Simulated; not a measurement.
# Rb2SeBr6, r2SCAN: a self-consistent calculation at fixed positions

Program: an electronic-structure code (development build), plane waves with its own PAW datasets. The cell is a known structure type with other elements put in, then strained and with its atoms displaced. It was generated, and needn't be a real material.

## Input

Lengths are in Å, energies in eV and positions fractional. Keys for the starting density, mixing and convergence are left out.

```yaml
crystal:
  lattice:
    - [0.061938, 5.254307, 5.297017]
    - [5.275482, 0.096861, 5.262094]
    - [5.399209, 5.343112, -0.026867]
  atoms:
    - { symbol: Rb, position: [0.254284, 0.228162, 0.241782] }
    - { symbol: Rb, position: [0.783689, 0.746219, 0.773059] }
    - { symbol: Se, position: [0.024538, 0.992744, 0.985601] }
    - { symbol: Br, position: [0.776705, 0.206825, 0.262439] }
    - { symbol: Br, position: [0.25474, 0.758067, 0.251284] }
    - { symbol: Br, position: [0.227439, 0.749542, 0.767031] }
    - { symbol: Br, position: [0.745151, 0.272793, 0.786469] }
    - { symbol: Br, position: [0.277021, 0.254073, 0.768021] }
    - { symbol: Br, position: [0.729363, 0.748569, 0.267316] }
kpoints:
  mp_grid: { grid: [3, 3, 3], shift: [0.0, 0.0, 0.5] }
magnetization:
  spin_polarized: false
scf:
  occupations: { method: fermi_dirac, width: 0.0236 }
  lower_state_search: "off"
hamiltonian:
  pseudopotentials: { kind: paw }
  xc: r2scan
basis:
  ecutwfc: 500
```

## Result

- Free energy: -28800.0866 eV per cell, -3200.0096 eV per atom (its zero depends on the PAW datasets)
- Energy extrapolated to zero smearing: -28800.0866 eV per cell
- Valence electrons: 76
- k-points at the start of the run: 14
- Spin: not polarised

Electrons near each atom are the smooth valence density's integral over a sphere (radii in Å: Rb 1.40, Se 1.40, Br 1.40). The spheres may overlap, only waves up to 11 Å⁻¹ are summed, and the values aren't ionic charges.

| Atom | Electrons |
|---|---|
| Rb 1 | 7.44 |
| Rb 2 | 7.44 |
| Se 3 | 14.67 |
| Br 4 | 6.06 |
| Br 5 | 6.05 |
| Br 6 | 6.08 |
| Br 7 | 6.06 |
| Br 8 | 5.99 |
| Br 9 | 5.98 |

Long-wave Fourier components of the smooth valence density, as its integral over the cell times exp(-iG·r), in electrons:

| h k l | d, Å | Re | Im |
|---|---|---|---|
| 0 0 1 | 6.192 | 17.0 | 0.86 |
| 1 1 1 | 6.151 | 10.1 | -0.09 |
| 1 0 0 | 6.054 | 15.0 | -2.20 |
| 0 1 0 | 6.002 | 15.7 | 0.95 |
| 0 1 1 | 5.304 | 10.6 | -2.57 |
| 1 1 0 | 5.293 | 10.9 | -0.38 |
| 1 0 1 | 5.248 | 10.9 | 0.07 |
| 1 1 2 | 3.798 | 14.1 | 0.68 |
| 1 0 -1 | 3.768 | 14.2 | -4.15 |
| 2 1 1 | 3.730 | 14.0 | -1.04 |
| 1 2 1 | 3.725 | 13.8 | -2.23 |
| 0 1 -1 | 3.723 | 14.1 | 1.57 |
| 1 -1 0 | 3.666 | 14.3 | -4.15 |
| 0 1 2 | 3.236 | 9.24 | 1.97 |

This state isn't known to be the ground state.
